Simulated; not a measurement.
# Rb4Se4, a composed functional: a self-consistent calculation at fixed positions

Program: an electronic-structure code (development build), plane waves with its own PAW datasets. The cell is a known structure type with other elements put in, then strained and with its atoms displaced. It was generated, and needn't be a real material.

## Input

Lengths are in Å, energies in eV and positions fractional. Keys for the starting density, mixing and convergence are left out.

```yaml
crystal:
  lattice:
    - [-4.418275, 4.282829, 3.875624]
    - [4.325896, -4.316272, 3.808101]
    - [4.483083, 4.38108, -3.913941]
  atoms:
    - { symbol: Rb, position: [0.241534, 0.255403, 0.998995] }
    - { symbol: Rb, position: [0.754249, 0.747287, 0.998725] }
    - { symbol: Rb, position: [0.756043, 0.257407, 0.497392] }
    - { symbol: Rb, position: [0.25233, 0.751215, 0.505957] }
    - { symbol: Se, position: [0.681953, 0.180897, 0.850459] }
    - { symbol: Se, position: [0.181219, 0.302137, 0.497927] }
    - { symbol: Se, position: [0.315491, 0.809111, 0.150097] }
    - { symbol: Se, position: [0.822389, 0.679694, 0.496856] }
kpoints:
  mp_grid: { grid: [2, 2, 2], shift: [0, 0, 0] }
magnetization:
  spin_polarized: false
scf:
  occupations: { method: fermi_dirac, width: 0.0145 }
hamiltonian:
  pseudopotentials: { kind: paw }
  xc:
    exchange: pbe
    correlation: pbe
    exx: { coeff: 0.231, omega: 0.317 }
basis:
  ecutwfc: 420
```

## Result

The hybrid ran on the mesh above. Its free energy and density were then corrected to a 3×3×3 mesh, by adding the change that a PBE run showed between the two meshes.

- Free energy: -34960.8895 eV per cell, -4370.1112 eV per atom (its zero depends on the PAW datasets)
- Valence electrons: 100
- k-points at the start of the run: 8
- Spin: not polarised

Electrons near each atom are the smooth valence density's integral over a sphere (radii in Å: Rb 1.40, Se 1.40). The spheres may overlap, only waves up to 11 Å⁻¹ are summed, and the values aren't ionic charges.

| Atom | Electrons |
|---|---|
| Rb 1 | 7.46 |
| Rb 2 | 7.46 |
| Rb 3 | 7.55 |
| Rb 4 | 7.56 |
| Se 5 | 14.81 |
| Se 6 | 14.80 |
| Se 7 | 14.81 |
| Se 8 | 14.81 |

Long-wave Fourier components of the smooth valence density, as the integral over the cell of the density times exp(-iG·r), in electrons:

| h k l | d, Å | Re | Im |
|---|---|---|---|
| 0 0 1 | 6.221 | -12.0 | -0.26 |
| 1 -1 0 | 6.131 | -9.52 | -0.36 |
| 1 0 -1 | 5.859 | 1.94 | 0.50 |
| 0 1 -1 | 5.772 | -3.73 | -0.05 |
| 1 0 0 | 5.723 | 1.31 | -0.24 |
| 0 1 0 | 5.721 | -0.12 | -0.25 |
| 1 -1 -1 | 4.403 | -9.81 | 2.17 |
| 1 -1 1 | 4.332 | -9.36 | 1.53 |
| 1 1 -1 | 3.841 | 28.5 | 2.25 |
| 1 0 -2 | 3.549 | 35.2 | -0.18 |
| 0 1 -2 | 3.510 | -33.4 | -1.03 |
| 2 -1 -1 | 3.504 | -32.8 | 2.38 |
| 0 1 1 | 3.476 | 31.9 | 1.35 |
| 1 0 1 | 3.459 | -32.8 | -0.20 |

This state isn't known to be the ground state.
